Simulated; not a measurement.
# KSe3Co, a composed functional: a self-consistent calculation at fixed positions

Program: an electronic-structure code (development build), plane waves with its own PAW datasets. The cell is a known structure type with other elements put in, at an estimated volume. It was generated, and needn't be a real material.

## Input

Lengths are in Å, energies in eV and positions fractional. Keys for the starting density, mixing and convergence are left out.

```yaml
crystal:
  lattice:
    - [4.794371, 0.0, 0.0]
    - [0.0, 4.794371, 0.0]
    - [0.0, 0.0, 4.794371]
  atoms:
    - { symbol: K, position: [0.0, 0.0, 0.0] }
    - { symbol: Se, position: [0.0, 0.5, 0.5] }
    - { symbol: Se, position: [0.5, 0.0, 0.5] }
    - { symbol: Se, position: [0.5, 0.5, 0.0] }
    - { symbol: Co, position: [0.5, 0.5, 0.5] }
kpoints:
  mp_grid: { grid: [2, 2, 2], shift: [0, 0, 0] }
magnetization:
  spin_polarized: false
scf:
  occupations: { method: gaussian, width: 0.0389 }
hamiltonian:
  pseudopotentials: { kind: paw }
  xc:
    exchange: pbe
    correlation: pbe
    exx: [{ coeff: 0.21, omega: 0.726 }, { coeff: 0.052 }]
basis:
  ecutwfc: 420
```

## Result

The hybrid ran on the mesh above. Its free energy and density were then corrected to a 4×4×4 mesh, by adding the change that a PBE run showed between the two meshes.

- Free energy: -23073.2997 eV per cell, -4614.6599 eV per atom (its zero depends on the PAW datasets)
- Valence electrons: 74
- k-points at the start of the run: 4
- Spin: not polarised

Electrons near each atom are the smooth valence density's integral over a sphere (radii in Å: K 1.40, Se 1.40, Co 1.39). The spheres may overlap, only waves up to 11 Å⁻¹ are summed, and the values aren't ionic charges.

| Atom | Electrons |
|---|---|
| K 1 | 7.82 |
| Se 2 | 14.90 |
| Se 3 | 14.90 |
| Se 4 | 14.90 |
| Co 5 | 16.94 |

Long-wave Fourier components of the smooth valence density, as its integral over the cell times exp(-iG·r), in electrons:

| h k l | d, Å | Re | Im |
|---|---|---|---|
| 0 0 1 | 4.794 | -21.5 | 0.00 |
| 0 1 0 | 4.794 | -21.5 | 0.00 |
| 1 0 0 | 4.794 | -21.5 | 0.00 |
| 0 1 1 | 3.390 | 7.19 | 0.00 |
| 0 1 -1 | 3.390 | 7.19 | 0.00 |
| 1 0 1 | 3.390 | 7.19 | 0.00 |
| 1 0 -1 | 3.390 | 7.19 | 0.00 |
| 1 1 0 | 3.390 | 7.19 | 0.00 |
| 1 -1 0 | 3.390 | 7.19 | 0.00 |
| 1 1 1 | 2.768 | 23.3 | 0.00 |
| 1 1 -1 | 2.768 | 23.3 | 0.00 |
| 1 -1 1 | 2.768 | 23.3 | 0.00 |
| 1 -1 -1 | 2.768 | 23.3 | 0.00 |
| 0 0 2 | 2.397 | 42.4 | 0.00 |

This state isn't known to be the ground state.
